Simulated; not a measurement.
# ZnN2Si2, a composed functional: a self-consistent calculation at fixed positions

Program: an electronic-structure code (development build), plane waves with its own PAW datasets. The cell is a known structure type with other elements put in, then strained and with its atoms displaced. It was generated, and needn't be a real material.

## Input

Lengths are in Å, energies in eV and positions fractional. Keys for the starting density, mixing and convergence are left out.

```yaml
crystal:
  lattice:
    - [3.532773, 3.490122, -0.054485]
    - [3.513837, -3.471187, 0.028403]
    - [0.012599, 0.040039, -3.434415]
  atoms:
    - { symbol: Zn, position: [0.004523, 0.009394, 0.003128] }
    - { symbol: "N", position: [0.251868, 0.75211, 0.020817] }
    - { symbol: "N", position: [0.735758, 0.289826, 0.963003] }
    - { symbol: Si, position: [0.230217, 0.223277, 0.495825] }
    - { symbol: Si, position: [0.758729, 0.771849, 0.526258] }
kpoints:
  mp_grid: { grid: [2, 2, 4], shift: [0, 0, 0] }
magnetization:
  spin_polarized: false
scf:
  occupations: { method: fermi_dirac }
hamiltonian:
  pseudopotentials: { kind: paw }
  xc: { preset: r2scan0, exx: 0.202 }
basis:
  ecutwfc: 500
```

## Result

The hybrid ran on the mesh above. Its free energy and density were then corrected to a 4×4×5 mesh, by adding the change that an r2SCAN run showed between the two meshes.

- Free energy: -5358.9455 eV per cell, -1071.7891 eV per atom (its zero depends on the PAW datasets)
- Valence electrons: 30
- k-points at the start of the run: 12
- Spin: not polarised

Electrons near each atom are the smooth valence density's integral over a sphere (radii in Å: Zn 1.40, N 1.02, Si 1.40). The spheres may overlap, only waves up to 11 Å⁻¹ are summed, and the values aren't ionic charges.

| Atom | Electrons |
|---|---|
| Zn 1 | 12.63 |
| N 2 | 4.52 |
| N 3 | 4.41 |
| Si 4 | 2.74 |
| Si 5 | 2.65 |

Long-wave Fourier components of the smooth valence density, as its integral over the cell times exp(-iG·r), in electrons:

| h k l | d, Å | Re | Im |
|---|---|---|---|
| 1 0 0 | 4.965 | 10.2 | -0.31 |
| 0 1 0 | 4.939 | 9.89 | -0.48 |
| 1 1 0 | 3.523 | 14.0 | -1.63 |
| 1 -1 0 | 3.480 | 4.39 | -0.92 |
| 0 0 1 | 3.434 | 13.8 | 0.38 |
| 1 0 1 | 2.853 | 6.38 | -0.54 |
| 0 1 -1 | 2.835 | 6.13 | 0.05 |
| 0 1 1 | 2.804 | 8.07 | -0.60 |
| 1 0 -1 | 2.796 | 8.87 | -0.11 |
| 2 0 0 | 2.482 | 1.30 | -0.92 |
| 1 -1 1 | 2.473 | 1.69 | -1.01 |
| 0 2 0 | 2.469 | 1.56 | 0.47 |
| 1 1 1 | 2.468 | 13.4 | -1.04 |
| 1 1 -1 | 2.450 | 13.1 | -1.16 |

This state isn't known to be the ground state.
